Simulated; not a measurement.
# ZnAl2Se4, r2SCAN: a self-consistent calculation at fixed positions

Program: an electronic-structure code (development build), plane waves with its own PAW datasets. The cell is strained, with displaced atoms. It was generated, and needn't be a real material.

## Input

Lengths are in Å, energies in eV and positions fractional. Keys for the starting density, mixing and convergence are left out.

```yaml
crystal:
  lattice:
    - [-0.018307, 5.644525, 0.018901]
    - [5.592903, -0.018307, -0.045902]
    - [2.832758, 2.794389, -5.556614]
  atoms:
    - { symbol: Zn, position: [0.97577, 0.028154, 0.996181] }
    - { symbol: Al, position: [0.712947, 0.239284, 0.525829] }
    - { symbol: Se, position: [0.349092, 0.38188, 0.731232] }
    - { symbol: Se, position: [0.638981, 0.153402, 0.252381] }
    - { symbol: Se, position: [0.884343, 0.876592, 0.743574] }
    - { symbol: Se, position: [0.136627, 0.634043, 0.269897] }
    - { symbol: Al, position: [0.490338, 0.520977, 0.000173] }
kpoints:
  mp_grid: { grid: [4, 4, 3], shift: [0.5, 0.0, 0.0] }
magnetization:
  spin_polarized: false
scf:
  occupations: { method: fermi_dirac }
  lower_state_search: "off"
hamiltonian:
  pseudopotentials: { kind: paw }
  xc: r2scan
basis:
  ecutwfc: 500
```

## Result

- Free energy: -26325.2327 eV per cell, -3760.7475 eV per atom (its zero depends on the PAW datasets)
- Energy extrapolated to zero smearing: -26325.2327 eV per cell
- Valence electrons: 82
- k-points at the start of the run: 24
- Spin: not polarised

Electrons near each atom are the smooth valence density's integral over a sphere (radii in Å: Zn 1.40, Al 1.40, Se 1.40). The spheres may overlap, only waves up to 11 Å⁻¹ are summed, and the values aren't ionic charges.

| Atom | Electrons |
|---|---|
| Zn 1 | 11.36 |
| Al 2 | 2.21 |
| Se 3 | 15.17 |
| Se 4 | 15.24 |
| Se 5 | 15.16 |
| Se 6 | 15.05 |
| Al 7 | 2.02 |

Long-wave Fourier components of the smooth valence density, as the integral over the cell of the density times exp(-iG·r), in electrons:

| h k l | d, Å | Re | Im |
|---|---|---|---|
| 0 0 1 | 5.543 | 6.32 | 0.43 |
| 1 0 0 | 5.043 | 10.7 | 0.97 |
| 0 1 1 | 5.026 | 9.13 | 0.74 |
| 1 0 1 | 5.016 | 10.4 | 4.52 |
| 0 1 0 | 4.960 | 7.07 | -3.74 |
| 1 -1 0 | 3.985 | 8.65 | 4.15 |
| 1 1 1 | 3.960 | 8.82 | -9.57 |
| 1 -1 -1 | 3.261 | 12.0 | -43.0 |
| 1 1 2 | 3.233 | 6.46 | -43.7 |
| 1 1 0 | 3.212 | 13.7 | 44.9 |
| 1 -1 1 | 3.211 | 6.51 | 48.1 |
| 0 1 2 | 3.106 | 5.90 | -1.02 |
| 1 0 -1 | 3.101 | 6.14 | 0.62 |
| 1 0 2 | 3.082 | 6.41 | 5.47 |

This state isn't known to be the ground state.
